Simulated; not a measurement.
# Si4Er4Rh4, a composed functional: a self-consistent calculation at fixed positions

Program: an electronic-structure code (development build), plane waves with its own PAW datasets. The cell is a known structure type with other elements put in, at an estimated volume. It was generated, and needn't be a real material.

## Input

Lengths are in Å, energies in eV and positions fractional. Keys for the starting density, mixing and convergence are left out.

```yaml
crystal:
  lattice:
    - [6.706765, 0.0, 0.0]
    - [0.0, 3.947573, 0.0]
    - [0.0, 0.0, 7.688654]
  atoms:
    - { symbol: Si, position: [0.7788, 0.25, 0.6345] }
    - { symbol: Si, position: [0.7212, 0.75, 0.1345] }
    - { symbol: Si, position: [0.2788, 0.25, 0.8655] }
    - { symbol: Si, position: [0.2212, 0.75, 0.3655] }
    - { symbol: Er, position: [0.0263, 0.25, 0.1728] }
    - { symbol: Er, position: [0.4737, 0.75, 0.6728] }
    - { symbol: Er, position: [0.5263, 0.25, 0.3272] }
    - { symbol: Er, position: [0.9737, 0.75, 0.8272] }
    - { symbol: Rh, position: [0.1473, 0.25, 0.5659] }
    - { symbol: Rh, position: [0.3527, 0.75, 0.0659] }
    - { symbol: Rh, position: [0.6473, 0.25, 0.9341] }
    - { symbol: Rh, position: [0.8527, 0.75, 0.4341] }
kpoints:
  mp_grid: { grid: [3, 5, 3], shift: [0.0, 0.0, 0.0] }
magnetization:
  spin_polarized: false
scf:
  occupations: { method: fermi_dirac }
  lower_state_search: "off"
hamiltonian:
  pseudopotentials: { kind: paw }
  xc: { exchange: { rpw86: 0.25, slater: 0.75 }, correlation: pbe }
basis:
  ecutwfc: 420
```

## Result

- Free energy: -75076.9988 eV per cell, -6256.4166 eV per atom (its zero depends on the PAW datasets)
- Energy extrapolated to zero smearing: -75075.9178 eV per cell
- Valence electrons: 172
- k-points at the start of the run: 12
- Spin: not polarised

Electrons near each atom are the smooth valence density's integral over a sphere (radii in Å: Si 1.40, Er 1.40, Rh 1.40). The spheres may overlap, only waves up to 11 Å⁻¹ are summed, and the values aren't ionic charges.

| Atom | Electrons |
|---|---|
| Si 1 | 3.64 |
| Si 2 | 3.64 |
| Si 3 | 3.64 |
| Si 4 | 3.64 |
| Er 5 | 20.19 |
| Er 6 | 20.19 |
| Er 7 | 20.19 |
| Er 8 | 20.19 |
| Rh 9 | 16.37 |
| Rh 10 | 16.37 |
| Rh 11 | 16.37 |
| Rh 12 | 16.37 |

Long-wave Fourier components of the smooth valence density, as its integral over the cell times exp(-iG·r), in electrons:

| h k l | d, Å | Re | Im |
|---|---|---|---|
| 1 0 1 | 5.054 | 1.42 | 0.00 |
| 1 0 -1 | 5.054 | 1.42 | 0.00 |
| 0 0 2 | 3.844 | -4.38 | 0.00 |
| 0 1 1 | 3.512 | -32.3 | 0.00 |
| 0 1 -1 | 3.512 | 32.3 | 0.00 |
| 2 0 0 | 3.353 | 40.5 | 0.00 |
| 1 0 2 | 3.335 | -30.3 | 0.00 |
| 1 0 -2 | 3.335 | 30.3 | 0.00 |
| 1 1 1 | 3.111 | 24.6 | 0.00 |
| 1 1 -1 | 3.111 | 24.6 | 0.00 |
| 1 -1 1 | 3.111 | -24.6 | 0.00 |
| 1 -1 -1 | 3.111 | -24.6 | 0.00 |
| 2 0 1 | 3.074 | -1.30 | 0.00 |
| 2 0 -1 | 3.074 | 1.30 | 0.00 |

This state isn't known to be the ground state.
